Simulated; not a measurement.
# O4Cu4Li4, r2SCAN: a self-consistent calculation at fixed positions

Program: an electronic-structure code (development build), plane waves with its own PAW datasets. The cell is strained, with displaced atoms. It was generated, and needn't be a real material.

## Input

Lengths are in Å, energies in eV and positions fractional. Keys for the starting density, mixing and convergence are left out.

```yaml
crystal:
  lattice:
    - [-0.003578, -0.006314, 3.811914]
    - [4.329713, -4.289466, 1.909015]
    - [4.369297, 4.325472, -1.917012]
  atoms:
    - { symbol: O, position: [0.989728, 0.335716, 0.324268] }
    - { symbol: O, position: [0.345327, 0.705336, 0.35729] }
    - { symbol: O, position: [0.028438, 0.712727, 0.703618] }
    - { symbol: O, position: [0.732334, 0.306522, 0.706987] }
    - { symbol: Cu, position: [0.188505, 0.986185, 0.356419] }
    - { symbol: Cu, position: [0.147652, 0.680108, 0.036039] }
    - { symbol: Cu, position: [0.886909, 0.009654, 0.699922] }
    - { symbol: Cu, position: [0.793899, 0.327854, 0.98201] }
    - { symbol: Li, position: [0.087784, 0.340492, 0.65059] }
    - { symbol: Li, position: [0.56153, 0.364178, 0.389376] }
    - { symbol: Li, position: [0.828207, 0.614289, 0.326603] }
    - { symbol: Li, position: [0.557263, 0.686765, 0.650471] }
kpoints:
  mp_grid: { grid: [5, 3, 3], shift: [0.0, 0.5, 0.5] }
magnetization:
  spin_polarized: false
scf:
  occupations: { method: fermi_dirac }
  lower_state_search: "off"
hamiltonian:
  pseudopotentials: { kind: paw }
  xc: r2scan
basis:
  ecutwfc: 500
```

## Result

- Free energy: -29622.2334 eV per cell, -2468.5195 eV per atom (its zero depends on the PAW datasets)
- Energy extrapolated to zero smearing: -29622.2333 eV per cell
- Valence electrons: 112
- k-points at the start of the run: 23
- Spin: not polarised

Electrons near each atom are the smooth valence density's integral over a sphere (radii in Å: O 0.95, Cu 1.40, Li 1.40). The spheres may overlap, only waves up to 11 Å⁻¹ are summed, and the values aren't ionic charges.

| Atom | Electrons |
|---|---|
| O 1 | 5.71 |
| O 2 | 5.82 |
| O 3 | 5.70 |
| O 4 | 5.88 |
| Cu 5 | 19.03 |
| Cu 6 | 18.46 |
| Cu 7 | 19.24 |
| Cu 8 | 19.03 |
| Li 9 | 4.42 |
| Li 10 | 3.90 |
| Li 11 | 4.31 |
| Li 12 | 4.07 |

Long-wave Fourier components of the smooth valence density, as the integral over the cell of the density times exp(-iG·r), in electrons:

| h k l | d, Å | Re | Im |
|---|---|---|---|
| 0 0 1 | 6.144 | 2.87 | 2.61 |
| 0 1 0 | 6.093 | 5.60 | 1.62 |
| 0 1 1 | 4.349 | -16.8 | 3.60 |
| 0 1 -1 | 4.304 | -30.5 | -6.14 |
| 1 0 -1 | 3.494 | 35.0 | 1.50 |
| 1 1 -1 | 3.490 | 29.1 | 3.88 |
| 1 1 0 | 3.489 | 42.8 | -6.41 |
| 1 0 0 | 3.481 | 36.3 | 0.73 |
| 0 0 2 | 3.072 | -1.03 | 5.62 |
| 0 2 0 | 3.047 | -4.08 | 4.53 |
| 0 1 2 | 2.755 | -15.1 | 4.16 |
| 0 2 1 | 2.741 | -22.9 | -1.54 |
| 0 1 -2 | 2.732 | -27.7 | -4.03 |
| 1 0 -2 | 2.729 | -16.9 | 1.27 |

This state isn't known to be the ground state.
